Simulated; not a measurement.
# F2O2KYb, PBE with spin-orbit coupling: a self-consistent calculation at fixed positions

Program: an electronic-structure code (development build), plane waves with its own PAW datasets. The cell is a known structure type with other elements put in, at an estimated volume. It was generated, and needn't be a real material.

## Input

Lengths are in Å, energies in eV and positions fractional. Keys for the starting density, mixing and convergence are left out.

```yaml
crystal:
  lattice:
    - [1.306352, -3.990879, 0.0]
    - [0.0, 2.209244, -3.571123]
    - [5.442867, 3.990879, 0.0]
  atoms:
    - { symbol: F, position: [0.356, 0.644, 0.068] }
    - { symbol: F, position: [0.644, 0.356, 0.932] }
    - { symbol: O, position: [0.102, 0.898, 0.306] }
    - { symbol: O, position: [0.898, 0.102, 0.694] }
    - { symbol: K, position: [0.5, 0.5, 0.5] }
    - { symbol: Yb, position: [0.0, 0.0, 0.0], spin: 1, spin_axis: [0.80644, 0.59131, 0.0] }
kpoints:
  mp_grid: { grid: [5, 5, 3], shift: [0.0, 0.0, 0.5] }
magnetization:
  noncollinear: true
  spin_orbit: true
scf:
  occupations: { method: fermi_dirac }
hamiltonian:
  pseudopotentials: { kind: paw_fr }
  xc: pbe
basis:
  ecutwfc: 420
```

## Result

- Free energy: -18102.5763 eV per cell, -3017.0961 eV per atom (its zero depends on the PAW datasets)
- Energy extrapolated to zero smearing: -18102.5061 eV per cell
- Valence electrons: 59
- k-points at the start of the run: 38
- Spin: spinor wavefunctions
- Total spin moment of the cell: about (2.0, 0.6, 0.4) μB

Electrons near each atom are the smooth valence density's integral over a sphere (radii in Å: F 0.96, O 0.95, K 1.40, Yb 1.40). The spheres may overlap, only waves up to 11 Å⁻¹ are summed, and the values aren't ionic charges. The spin moments are the program's own, under a smooth weight round each atom that overlaps its neighbours', so an atom can show some of a neighbour's spin and they needn't add up to the total.

| Atom | Electrons | Spin moment (x, y, z), μB |
|---|---|---|
| F 1 | 6.70 | 0.03, 0.01, 0.01 |
| F 2 | 6.70 | 0.03, 0.01, 0.01 |
| O 3 | 5.50 | 0.61, 0.20, 0.12 |
| O 4 | 5.50 | 0.61, 0.20, 0.12 |
| K 5 | 7.88 | 0.02, 0.01, 0.00 |
| Yb 6 | 22.36 | 0.64, 0.21, 0.13 |

Long-wave Fourier components of the smooth valence density, as its integral over the cell times exp(-iG·r), in electrons:

| h k l | d, Å | Re | Im |
|---|---|---|---|
| 0 0 1 | 6.299 | 22.0 | 0.00 |
| 0 1 0 | 3.571 | 12.4 | 0.00 |
| 1 0 0 | 3.571 | 12.4 | 0.00 |
| 1 -1 -1 | 3.571 | 12.4 | 0.00 |
| 0 1 1 | 3.394 | 23.0 | 0.00 |
| 1 0 -1 | 3.394 | 23.0 | 0.00 |
| 1 -1 0 | 3.394 | 23.0 | 0.00 |
| 0 0 2 | 3.149 | 22.3 | 0.00 |
| 1 0 1 | 2.882 | 3.93 | 0.00 |
| 0 1 -1 | 2.882 | 3.93 | 0.00 |
| 1 -1 -2 | 2.882 | 3.93 | 0.00 |
| 0 1 2 | 2.620 | 4.35 | 0.00 |
| 1 -1 1 | 2.620 | 4.35 | 0.00 |
| 1 0 -2 | 2.620 | 4.35 | 0.00 |

This state isn't known to be the ground state.
